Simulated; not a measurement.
# TmF3Rb, r2SCAN +U: a self-consistent calculation at fixed positions

Program: an electronic-structure code (development build), plane waves with its own PAW datasets. The cell is a known structure type with other elements put in, at an estimated volume. It was generated, and needn't be a real material.

## Input

Lengths are in Å, energies in eV and positions fractional. Keys for the starting density, mixing and convergence are left out.

```yaml
crystal:
  lattice:
    - [4.79396068, 0.0, 0.0]
    - [0.0, 4.79396068, 0.0]
    - [0.0, 0.0, 4.79396068]
  atoms:
    - { symbol: Tm, position: [0.0, 0.0, 0.0], spin: 1.0 }
    - { symbol: F, position: [0.5, 0.0, 0.0] }
    - { symbol: F, position: [0.0, 0.5, 0.0] }
    - { symbol: F, position: [0.0, 0.0, 0.5] }
    - { symbol: Rb, position: [0.5, 0.5, 0.5] }
kpoints:
  mp_grid: { grid: [4, 4, 4], shift: [0.5, 0.5, 0.5] }
magnetization:
  spin_polarized: true
scf:
  occupations: { method: fermi_dirac }
hamiltonian:
  pseudopotentials: { kind: paw }
  xc: r2scan
  hubbard:
    projectors: all-electron-ortho-atomic
    sites: [{ species: Tm, l: f, u_eff: 2.59 }]
basis:
  ecutwfc: 500
```

## Result

- Free energy: -18638.6184 eV per cell, -3727.7237 eV per atom (its zero depends on the PAW datasets)
- Energy extrapolated to zero smearing: -18638.5880 eV per cell
- Valence electrons: 53
- k-points at the start of the run: 32 (the crystal's symmetry wasn't imposed)
- Spin: collinear
- Total spin moment of the cell: about 1.2 μB

Electrons near each atom are the smooth valence density's integral over a sphere (radii in Å: Tm 1.40, F 0.96, Rb 1.40). The spheres may overlap, only waves up to 11 Å⁻¹ are summed, and the values aren't ionic charges. The spin moments are the program's own, from other spheres that don't overlap.

| Atom | Electrons | Spin moment, μB |
|---|---|---|
| Tm 1 | 20.85 | 1.17 |
| F 2 | 6.70 | 0.00 |
| F 3 | 6.70 | 0.00 |
| F 4 | 6.70 | 0.00 |
| Rb 5 | 7.41 | 0.00 |

Eigenvalues of the Hubbard occupation matrices (spin up; spin down):

- Tm 1 4f: 1.00 1.00 1.00 1.00 1.00 1.00 1.00; 0.00 0.83 1.00 1.00 1.00 1.00 1.00

Long-wave Fourier components of the smooth valence density, as its integral over the cell times exp(-iG·r), in electrons:

| h k l | d, Å | Re | Im |
|---|---|---|---|
| 0 0 1 | 4.794 | 19.4 | 0.00 |
| 0 1 0 | 4.794 | 19.4 | 0.00 |
| 1 0 0 | 4.794 | 19.4 | 0.00 |
| 0 1 1 | 3.390 | 15.8 | 0.00 |
| 0 1 -1 | 3.390 | 15.8 | 0.00 |
| 1 0 1 | 3.390 | 15.8 | 0.00 |
| 1 0 -1 | 3.390 | 15.8 | 0.00 |
| 1 1 0 | 3.390 | 15.8 | 0.00 |
| 1 -1 0 | 3.390 | 15.8 | 0.00 |
| 1 1 1 | 2.768 | -4.44 | 0.00 |
| 1 1 -1 | 2.768 | -4.45 | 0.00 |
| 1 -1 1 | 2.768 | -4.45 | 0.00 |
| 1 -1 -1 | 2.768 | -4.44 | 0.00 |
| 0 0 2 | 2.397 | 31.1 | 0.00 |

This state isn't known to be the ground state. An open f shell has many self-consistent states, and a run often ends in a higher one.
